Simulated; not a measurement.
# PtSc, r2SCAN: a self-consistent calculation at fixed positions

Program: an electronic-structure code (development build), plane waves with its own PAW datasets. The cell matches entry 1523662 of the Crystallography Open Database, at 1.015 times its volume per atom.

## Input

Lengths are in Å, energies in eV and positions fractional. Keys for the starting density, mixing and convergence are left out.

```yaml
crystal:
  lattice:
    - [3.284348, 0.0, 0.0]
    - [0.0, 3.284348, 0.0]
    - [0.0, 0.0, 3.284348]
  atoms:
    - { symbol: Pt, position: [0.0, 0.0, 0.0] }
    - { symbol: Sc, position: [0.5, 0.5, 0.5] }
kpoints:
  mp_grid: { grid: [6, 6, 6], shift: [0.0, 0.0, 0.0] }
magnetization:
  spin_polarized: false
scf:
  occupations: { method: gaussian, width: 0.0937 }
  lower_state_search: "off"
hamiltonian:
  pseudopotentials: { kind: paw }
  xc: r2scan
basis:
  ecutwfc: 500
```

## Result

- Free energy: -14680.1087 eV per cell, -7340.0543 eV per atom (its zero depends on the PAW datasets)
- Energy extrapolated to zero smearing: -14680.1073 eV per cell
- Valence electrons: 29
- k-points at the start of the run: 20
- Spin: not polarised

Electrons near each atom are the smooth valence density's integral over a sphere (radii in Å: Pt 1.40, Sc 1.40). The spheres may overlap, only waves up to 11 Å⁻¹ are summed, and the values aren't ionic charges.

| Atom | Electrons |
|---|---|
| Pt 1 | 17.09 |
| Sc 2 | 9.60 |

Long-wave Fourier components of the smooth valence density, as its integral over the cell times exp(-iG·r), in electrons:

| h k l | d, Å | Re | Im |
|---|---|---|---|
| 0 0 1 | 3.284 | 5.06 | 0.00 |
| 0 1 0 | 3.284 | 5.06 | 0.00 |
| 1 0 0 | 3.284 | 5.06 | 0.00 |
| 0 1 1 | 2.322 | 12.9 | 0.00 |
| 0 1 -1 | 2.322 | 12.9 | 0.00 |
| 1 0 1 | 2.322 | 12.9 | 0.00 |
| 1 0 -1 | 2.322 | 12.9 | 0.00 |
| 1 1 0 | 2.322 | 12.9 | 0.00 |
| 1 -1 0 | 2.322 | 12.9 | 0.00 |
| 1 1 1 | 1.896 | 1.91 | 0.00 |
| 1 1 -1 | 1.896 | 1.91 | 0.00 |
| 1 -1 1 | 1.896 | 1.91 | 0.00 |
| 1 -1 -1 | 1.896 | 1.91 | 0.00 |
| 0 0 2 | 1.642 | 7.11 | 0.00 |

This state isn't known to be the ground state.
